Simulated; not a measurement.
# W2Mg2H, r2SCAN +U: a self-consistent calculation at fixed positions

Program: an electronic-structure code (development build), plane waves with its own PAW datasets. The cell is a crystal's, with a point defect. It was generated, and needn't be a real material.

## Input

Lengths are in Å, energies in eV and positions fractional. Keys for the starting density, mixing and convergence are left out.

```yaml
crystal:
  lattice:
    - [4.897753, 0.047113, 0.040611]
    - [0.056978, 5.897821, 0.079729]
    - [0.072352, 0.069589, 5.149333]
  symmetry: { detect: false, time_reversal: true }
  atoms:
    - { symbol: W, position: [0.014628, 0.172427, 0.274997], spin: 1.0 }
    - { symbol: W, position: [0.991544, 0.803382, 0.756587], spin: 1.0 }
    - { symbol: Mg, position: [0.497892, 0.68275, 0.269575] }
    - { symbol: Mg, position: [0.487414, 0.326552, 0.73006] }
    - { symbol: H, position: [0.389481, 0.052804, 0.507276] }
kpoints:
  mp_grid: { grid: [4, 3, 4], shift: [0.0, 0.5, 0.0] }
magnetization:
  spin_polarized: true
scf:
  occupations: { method: fermi_dirac }
  lower_state_search: standard
hamiltonian:
  pseudopotentials: { kind: paw }
  xc: r2scan
  hubbard:
    projectors: all-electron-ortho-atomic
    sites: [{ species: W, l: d, u: 3.17, j: 0.7 }]
basis:
  ecutwfc: 500
```

## Result

- Free energy: -24650.3881 eV per cell, -4930.0776 eV per atom (its zero depends on the PAW datasets)
- Energy extrapolated to zero smearing: -24650.3633 eV per cell
- Valence electrons: 49
- k-points at the start of the run: 26
- Spin: collinear
- Total spin moment of the cell: about 0.1 μB

Electrons near each atom are the smooth valence density's integral over a sphere (radii in Å: W 1.40, Mg 1.40, H 0.66). The spheres may overlap, only waves up to 11 Å⁻¹ are summed, and the values aren't ionic charges. The spin moments are the program's own, from other spheres that don't overlap.

| Atom | Electrons | Spin moment, μB |
|---|---|---|
| W 1 | 11.92 | -2.35 |
| W 2 | 11.93 | 3.12 |
| Mg 3 | 8.57 | 0.01 |
| Mg 4 | 8.62 | -0.01 |
| H 5 | 0.58 | 0.03 |

Long-wave Fourier components of the smooth valence density, as its integral over the cell times exp(-iG·r), in electrons:

| h k l | d, Å | Re | Im |
|---|---|---|---|
| 0 1 0 | 5.895 | 2.48 | 0.63 |
| 0 0 1 | 5.147 | -4.28 | 0.18 |
| 1 0 0 | 4.896 | 4.06 | -1.72 |
| 0 1 1 | 3.930 | -3.60 | 0.30 |
| 0 1 -1 | 3.827 | 2.47 | 3.50 |
| 1 1 0 | 3.802 | 11.7 | 0.22 |
| 1 -1 0 | 3.732 | 15.1 | -0.94 |
| 1 0 1 | 3.587 | 0.78 | 0.87 |
| 1 0 -1 | 3.509 | 2.25 | 0.64 |
| 1 1 1 | 3.109 | -27.4 | 0.55 |
| 1 -1 -1 | 3.022 | -26.1 | -0.39 |
| 1 -1 1 | 3.021 | 24.1 | -0.94 |
| 1 1 -1 | 3.009 | 26.0 | 2.55 |
| 0 2 0 | 2.948 | -17.6 | -1.46 |

This state isn't known to be the ground state.
